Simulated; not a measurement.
# LiCl, r2SCAN: a self-consistent calculation at fixed positions

Program: an electronic-structure code (development build), plane waves with its own PAW datasets. The cell is a known structure type with other elements put in, at an estimated volume, with no exact symmetry. It was generated, and needn't be a real material.

## Input

Lengths are in Å, energies in eV and positions fractional. Keys for the starting density, mixing and convergence are left out.

```yaml
crystal:
  lattice:
    - [0.00458968, 2.40100943, 2.36169266]
    - [2.40120352, 0.01248373, 2.35379762]
    - [2.41523298, 2.40714485, -0.00154673]
  atoms:
    - { symbol: Li, position: [0.995762, 0.988107, 0.020472] }
    - { symbol: Cl, position: [0.472891, 0.512728, 0.475275] }
kpoints:
  mp_grid: { grid: [6, 7, 6], shift: [0.5, 0.0, 0.5] }
magnetization:
  spin_polarized: false
scf:
  occupations: { method: fermi_dirac }
  lower_state_search: "off"
hamiltonian:
  pseudopotentials: { kind: paw }
  xc: r2scan
basis:
  ecutwfc: 500
```

## Result

- Free energy: -1292.5779 eV per cell, -646.2890 eV per atom (its zero depends on the PAW datasets)
- Energy extrapolated to zero smearing: -1292.5779 eV per cell
- Valence electrons: 10
- k-points at the start of the run: 126
- Spin: not polarised

Electrons near each atom are the smooth valence density's integral over a sphere (radii in Å: Li 1.40, Cl 1.28). The spheres may overlap, only waves up to 11 Å⁻¹ are summed, and the values aren't ionic charges.

| Atom | Electrons |
|---|---|
| Li 1 | 3.18 |
| Cl 2 | 6.38 |

Long-wave Fourier components of the smooth valence density, as its integral over the cell times exp(-iG·r), in electrons:

| h k l | d, Å | Re | Im |
|---|---|---|---|
| 0 0 1 | 2.765 | -1.35 | -0.74 |
| 1 1 1 | 2.762 | -1.27 | -0.83 |
| 1 0 0 | 2.756 | -1.31 | -0.49 |
| 0 1 0 | 2.743 | -1.33 | 0.39 |
| 0 1 1 | 2.406 | 4.02 | 0.09 |
| 1 0 1 | 2.398 | 3.87 | 0.58 |
| 1 1 0 | 2.358 | 3.88 | 0.37 |
| 1 1 2 | 1.705 | 1.94 | 0.05 |
| 1 -1 0 | 1.692 | 1.95 | 0.09 |
| 1 0 -1 | 1.688 | 1.94 | 0.22 |
| 2 1 1 | 1.684 | 1.89 | 0.24 |
| 1 2 1 | 1.681 | 1.93 | 0.16 |
| 0 1 -1 | 1.679 | 1.88 | 0.13 |
| 0 1 2 | 1.452 | 1.06 | -0.25 |

This state isn't known to be the ground state.
